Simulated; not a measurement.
# N4Ce2Sr2, PBE: a self-consistent calculation at fixed positions

Program: an electronic-structure code (development build), plane waves with its own PAW datasets. The cell matches entry 1532026 of the Crystallography Open Database, at 1.032 times its volume per atom.

## Input

Lengths are in Å, energies in eV and positions fractional. Keys for the starting density, mixing and convergence are left out.

```yaml
crystal:
  lattice:
    - [1.83019641, 1.05666075, 6.04978503]
    - [-1.83019641, 1.05666075, 6.04978503]
    - [0.0, -4.22666321, 12.09957006]
  atoms:
    - { symbol: "N", position: [0.2361, 0.2361, 0.11805] }
    - { symbol: "N", position: [0.2361, 0.2361, 0.61805] }
    - { symbol: "N", position: [0.7639, 0.7639, 0.38195] }
    - { symbol: "N", position: [0.7639, 0.7639, 0.88195] }
    - { symbol: Ce, position: [0.5, 0.5, 0.25] }
    - { symbol: Ce, position: [0.5, 0.5, 0.75] }
    - { symbol: Sr, position: [0.0, 0.0, 0.0] }
    - { symbol: Sr, position: [0.0, 0.0, 0.5] }
kpoints:
  mp_grid: { grid: [6, 6, 3], shift: [0.0, 0.0, 0.0] }
magnetization:
  spin_polarized: true
scf:
  occupations: { method: fermi_dirac }
hamiltonian:
  pseudopotentials: { kind: paw }
  xc: pbe
basis:
  ecutwfc: 420
```

## Result

- Free energy: -21785.0001 eV per cell, -2723.1250 eV per atom (its zero depends on the PAW datasets)
- Energy extrapolated to zero smearing: -21784.9981 eV per cell
- Valence electrons: 64
- k-points at the start of the run: 34
- Spin: collinear, with every site's spin moment under 0.01 μB

Electrons near each atom are the smooth valence density's integral over a sphere (radii in Å: N 1.02, Ce 1.40, Sr 1.40). The spheres may overlap, only waves up to 11 Å⁻¹ are summed, and the values aren't ionic charges.

| Atom | Electrons |
|---|---|
| N 1 | 4.74 |
| N 2 | 4.74 |
| N 3 | 4.74 |
| N 4 | 4.74 |
| Ce 5 | 9.43 |
| Ce 6 | 9.43 |
| Sr 7 | 8.13 |
| Sr 8 | 8.13 |

Long-wave Fourier components of the smooth valence density, as its integral over the cell times exp(-iG·r), in electrons:

| h k l | d, Å | Re | Im |
|---|---|---|---|
| 1 1 2 | 6.050 | -7.52 | 0.00 |
| 0 1 0 | 3.123 | 1.39 | 0.00 |
| 1 0 0 | 3.123 | 1.39 | 0.00 |
| 0 0 2 | 3.123 | 1.39 | 0.00 |
| 2 2 4 | 3.025 | 6.32 | 0.00 |
| 0 1 2 | 2.993 | 4.58 | 0.00 |
| 1 0 2 | 2.993 | 4.58 | 0.00 |
| 1 1 0 | 2.993 | 4.58 | 0.00 |
| 1 1 4 | 2.599 | 26.1 | 0.00 |
| 1 2 2 | 2.599 | 26.1 | 0.00 |
| 2 1 2 | 2.599 | 26.1 | 0.00 |
| 1 2 4 | 2.388 | 5.71 | 0.00 |
| 2 1 4 | 2.388 | 5.71 | 0.00 |
| 2 2 2 | 2.388 | 5.71 | 0.00 |

This state isn't known to be the ground state. An open f shell has many self-consistent states, and a run often ends in a higher one.
